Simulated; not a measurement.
# SiAs, r2SCAN: a self-consistent calculation at fixed positions

Program: an electronic-structure code (development build), plane waves with its own PAW datasets. The cell is a known structure type with other elements put in, at an estimated volume. It was generated, and needn't be a real material.

## Input

Lengths are in Å, energies in eV and positions fractional. Keys for the starting density, mixing and convergence are left out.

```yaml
crystal:
  lattice:
    - [0.0, 2.66724, 2.66724]
    - [2.66724, 0.0, 2.66724]
    - [2.66724, 2.66724, 0.0]
  atoms:
    - { symbol: Si, position: [0.0, 0.0, 0.0] }
    - { symbol: As, position: [0.25, 0.25, 0.25] }
kpoints:
  mp_grid: { grid: [6, 6, 6], shift: [0.0, 0.0, 0.0] }
magnetization:
  spin_polarized: false
scf:
  occupations: { method: fermi_dirac }
  lower_state_search: "off"
hamiltonian:
  pseudopotentials: { kind: paw }
  xc: r2scan
basis:
  ecutwfc: 500
```

## Result

- Free energy: -5502.7098 eV per cell, -2751.3549 eV per atom (its zero depends on the PAW datasets)
- Energy extrapolated to zero smearing: -5502.6882 eV per cell
- Valence electrons: 19
- k-points at the start of the run: 16
- Spin: not polarised

Electrons near each atom are the smooth valence density's integral over a sphere (radii in Å: Si 1.40, As 1.40). The spheres may overlap, only waves up to 11 Å⁻¹ are summed, and the values aren't ionic charges.

| Atom | Electrons |
|---|---|
| Si 1 | 3.69 |
| As 2 | 14.55 |

Long-wave Fourier components of the smooth valence density, as its integral over the cell times exp(-iG·r), in electrons:

| h k l | d, Å | Re | Im |
|---|---|---|---|
| 0 0 1 | 3.080 | 1.13 | -10.2 |
| 0 1 0 | 3.080 | 1.13 | -10.2 |
| 1 0 0 | 3.080 | 1.13 | -10.2 |
| 1 1 1 | 3.080 | 1.13 | 10.2 |
| 0 1 1 | 2.667 | -8.57 | 0.00 |
| 1 0 1 | 2.667 | -8.57 | 0.00 |
| 1 1 0 | 2.667 | -8.57 | 0.00 |
| 0 1 -1 | 1.886 | 6.67 | 0.00 |
| 1 0 -1 | 1.886 | 6.67 | 0.00 |
| 1 1 2 | 1.886 | 6.67 | 0.00 |
| 1 -1 0 | 1.886 | 6.67 | 0.00 |
| 1 2 1 | 1.886 | 6.67 | 0.00 |
| 2 1 1 | 1.886 | 6.67 | 0.00 |
| 0 1 2 | 1.608 | -0.23 | 5.50 |

This state isn't known to be the ground state.
